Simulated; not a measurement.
# O2Se2La2Cu2, B3LYP: a self-consistent calculation at fixed positions

Program: an electronic-structure code (development build), plane waves with its own PAW datasets. The cell is a known structure type with other elements put in, at an estimated volume. It was generated, and needn't be a real material.

## Input

Lengths are in Å, energies in eV and positions fractional. Keys for the starting density, mixing and convergence are left out.

```yaml
crystal:
  lattice:
    - [4.138408, 0.0, 0.0]
    - [0.0, 4.138408, 0.0]
    - [0.0, 0.0, 8.820419]
  atoms:
    - { symbol: O, position: [0.25, 0.75, 0.0] }
    - { symbol: O, position: [0.75, 0.25, 0.0] }
    - { symbol: Se, position: [0.25, 0.25, 0.661] }
    - { symbol: Se, position: [0.75, 0.75, 0.339] }
    - { symbol: La, position: [0.25, 0.25, 0.1478] }
    - { symbol: La, position: [0.75, 0.75, 0.8522] }
    - { symbol: Cu, position: [0.25, 0.75, 0.5] }
    - { symbol: Cu, position: [0.75, 0.25, 0.5] }
kpoints:
  mp_grid: { grid: [3, 3, 1], shift: [0, 0, 0] }
magnetization:
  spin_polarized: false
scf:
  occupations: { method: fermi_dirac }
hamiltonian:
  pseudopotentials: { kind: paw }
  xc: b3lyp
basis:
  ecutwfc: 420
```

## Result

The hybrid ran on the mesh above. Its free energy and density were then corrected to a 4×4×2 mesh, by adding the change that a BLYP run showed between the two meshes.

- Free energy: -37904.9993 eV per cell, -4738.1249 eV per atom (its zero depends on the PAW datasets)
- Valence electrons: 104
- k-points at the start of the run: 3
- Spin: not polarised

Electrons near each atom are the smooth valence density's integral over a sphere (radii in Å: O 0.95, Se 1.40, La 1.40, Cu 1.40). The spheres may overlap, only waves up to 11 Å⁻¹ are summed, and the values aren't ionic charges.

| Atom | Electrons |
|---|---|
| O 1 | 5.71 |
| O 2 | 5.71 |
| Se 3 | 15.30 |
| Se 4 | 15.30 |
| La 5 | 8.11 |
| La 6 | 8.11 |
| Cu 7 | 18.60 |
| Cu 8 | 18.60 |

Long-wave Fourier components of the smooth valence density, as its integral over the cell times exp(-iG·r), in electrons:

| h k l | d, Å | Re | Im |
|---|---|---|---|
| 0 0 1 | 8.820 | -29.6 | 0.00 |
| 0 0 2 | 4.410 | 29.0 | 0.00 |
| 0 1 1 | 3.747 | 12.3 | 0.00 |
| 0 1 -1 | 3.747 | -12.3 | 0.00 |
| 1 0 1 | 3.747 | 12.3 | 0.00 |
| 1 0 -1 | 3.747 | -12.3 | 0.00 |
| 0 1 2 | 3.018 | -27.5 | 0.00 |
| 0 1 -2 | 3.018 | 27.5 | 0.00 |
| 1 0 2 | 3.018 | -27.5 | 0.00 |
| 1 0 -2 | 3.018 | 27.5 | 0.00 |
| 0 0 3 | 2.940 | -5.77 | 0.00 |
| 1 1 0 | 2.926 | 8.86 | 0.00 |
| 1 -1 0 | 2.926 | -8.86 | 0.00 |
| 1 1 1 | 2.777 | -12.7 | 0.00 |

This state isn't known to be the ground state.
